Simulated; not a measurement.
# Se4NbZr, r2SCAN: a self-consistent calculation at fixed positions

Program: an electronic-structure code (development build), plane waves with its own PAW datasets. The cell is a known structure type with other elements put in, then strained and with its atoms displaced. It was generated, and needn't be a real material.

## Input

Lengths are in Å, energies in eV and positions fractional. Keys for the starting density, mixing and convergence are left out.

```yaml
crystal:
  lattice:
    - [6.154414, 0.005715, 0.028432]
    - [0.003437, 3.769577, -0.000616]
    - [0.028898, -0.001041, 6.304368]
  atoms:
    - { symbol: Se, position: [0.276279, 0.993853, 0.316488] }
    - { symbol: Se, position: [0.737655, 0.000293, 0.654409] }
    - { symbol: Nb, position: [0.008977, 0.019167, 0.012734] }
    - { symbol: Se, position: [0.25602, 0.500957, 0.83692] }
    - { symbol: Se, position: [0.733456, 0.476094, 0.167545] }
    - { symbol: Zr, position: [0.982894, 0.529563, 0.501812] }
kpoints:
  mp_grid: { grid: [3, 5, 3], shift: [0.5, 0.5, 0.5] }
magnetization:
  spin_polarized: false
scf:
  occupations: { method: gaussian, width: 0.1476 }
  lower_state_search: "off"
hamiltonian:
  pseudopotentials: { kind: paw }
  xc: r2scan
basis:
  ecutwfc: 500
```

## Result

- Free energy: -30678.1386 eV per cell, -5113.0231 eV per atom (its zero depends on the PAW datasets)
- Energy extrapolated to zero smearing: -30678.1109 eV per cell
- Valence electrons: 89
- k-points at the start of the run: 23
- Spin: not polarised

Electrons near each atom are the smooth valence density's integral over a sphere (radii in Å: Se 1.40, Nb 1.40, Zr 1.40). The spheres may overlap, only waves up to 11 Å⁻¹ are summed, and the values aren't ionic charges.

| Atom | Electrons |
|---|---|
| Se 1 | 15.08 |
| Se 2 | 15.18 |
| Nb 3 | 11.12 |
| Se 4 | 15.11 |
| Se 5 | 15.11 |
| Zr 6 | 9.98 |

Long-wave Fourier components of the smooth valence density, as its integral over the cell times exp(-iG·r), in electrons:

| h k l | d, Å | Re | Im |
|---|---|---|---|
| 0 0 1 | 6.304 | 1.62 | -2.25 |
| 1 0 0 | 6.154 | 14.9 | 0.52 |
| 1 0 1 | 4.424 | 1.36 | -2.71 |
| 1 0 -1 | 4.384 | 1.64 | -5.15 |
| 0 1 0 | 3.770 | 1.15 | -0.96 |
| 0 1 -1 | 3.236 | -8.02 | -1.45 |
| 0 1 1 | 3.235 | -10.4 | -4.66 |
| 1 1 0 | 3.217 | 1.86 | -0.38 |
| 1 -1 0 | 3.212 | -2.21 | -1.16 |
| 0 0 2 | 3.152 | -9.40 | -3.15 |
| 2 0 0 | 3.077 | -30.7 | 0.94 |
| 1 1 1 | 2.871 | -22.2 | -4.84 |
| 1 -1 1 | 2.868 | -23.6 | 1.93 |
| 1 1 -1 | 2.860 | 50.5 | -0.93 |

This state isn't known to be the ground state.
